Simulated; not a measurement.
# Ba2Cd2Sb2F2, r2SCAN: a self-consistent calculation at fixed positions

Program: an electronic-structure code (development build), plane waves with its own PAW datasets. The cell is a known structure type with other elements put in, at an estimated volume, with no exact symmetry. It was generated, and needn't be a real material.

## Input

Lengths are in Å, energies in eV and positions fractional. Keys for the starting density, mixing and convergence are left out.

```yaml
crystal:
  lattice:
    - [4.75517566, -0.04859307, -0.1333878]
    - [-0.04859307, 4.56639792, -0.07387678]
    - [-0.2837174, -0.15713556, 10.09196142]
  atoms:
    - { symbol: Ba, position: [0.257482, 0.303849, 0.326144] }
    - { symbol: Ba, position: [0.744044, 0.763401, 0.638001] }
    - { symbol: Cd, position: [0.297367, 0.777092, 0.961796] }
    - { symbol: Cd, position: [0.776295, 0.207291, 0.996595] }
    - { symbol: Sb, position: [0.308172, 0.242078, 0.820058] }
    - { symbol: Sb, position: [0.758562, 0.762868, 0.201275] }
    - { symbol: F, position: [0.250071, 0.731061, 0.491789] }
    - { symbol: F, position: [0.690302, 0.237146, 0.4869] }
kpoints:
  mp_grid: { grid: [4, 4, 2], shift: [0.5, 0.5, 0.0] }
magnetization:
  spin_polarized: false
scf:
  occupations: { method: fermi_dirac }
  lower_state_search: "off"
hamiltonian:
  pseudopotentials: { kind: paw }
  xc: r2scan
basis:
  ecutwfc: 500
```

## Result

- Free energy: -43092.2532 eV per cell, -5386.5316 eV per atom (its zero depends on the PAW datasets)
- Energy extrapolated to zero smearing: -43092.2531 eV per cell
- Valence electrons: 104
- k-points at the start of the run: 16
- Spin: not polarised

Electrons near each atom are the smooth valence density's integral over a sphere (radii in Å: Ba 1.40, Cd 1.40, Sb 1.40, F 0.96). The spheres may overlap, only waves up to 11 Å⁻¹ are summed, and the values aren't ionic charges.

| Atom | Electrons |
|---|---|
| Ba 1 | 7.35 |
| Ba 2 | 7.29 |
| Cd 3 | 18.77 |
| Cd 4 | 18.69 |
| Sb 5 | 13.27 |
| Sb 6 | 13.14 |
| F 7 | 6.71 |
| F 8 | 6.71 |

Long-wave Fourier components of the smooth valence density, as its integral over the cell times exp(-iG·r), in electrons:

| h k l | d, Å | Re | Im |
|---|---|---|---|
| 0 0 1 | 10.076 | 24.6 | 2.14 |
| 0 0 2 | 5.038 | 22.6 | 11.6 |
| 1 0 0 | 4.749 | -8.69 | 0.79 |
| 0 1 0 | 4.564 | 7.02 | 0.58 |
| 1 0 -1 | 4.393 | -15.8 | 4.43 |
| 0 1 -1 | 4.209 | -0.41 | -4.96 |
| 1 0 1 | 4.205 | 13.9 | -5.71 |
| 0 1 1 | 4.107 | 16.6 | -0.26 |
| 1 0 -2 | 3.558 | -28.5 | 6.61 |
| 0 1 -2 | 3.439 | -9.51 | -1.15 |
| 1 0 2 | 3.362 | 23.9 | -4.07 |
| 0 0 3 | 3.359 | 4.10 | 14.3 |
| 0 1 2 | 3.329 | 20.0 | -1.63 |
| 1 -1 0 | 3.328 | -12.3 | 4.84 |

This state isn't known to be the ground state.
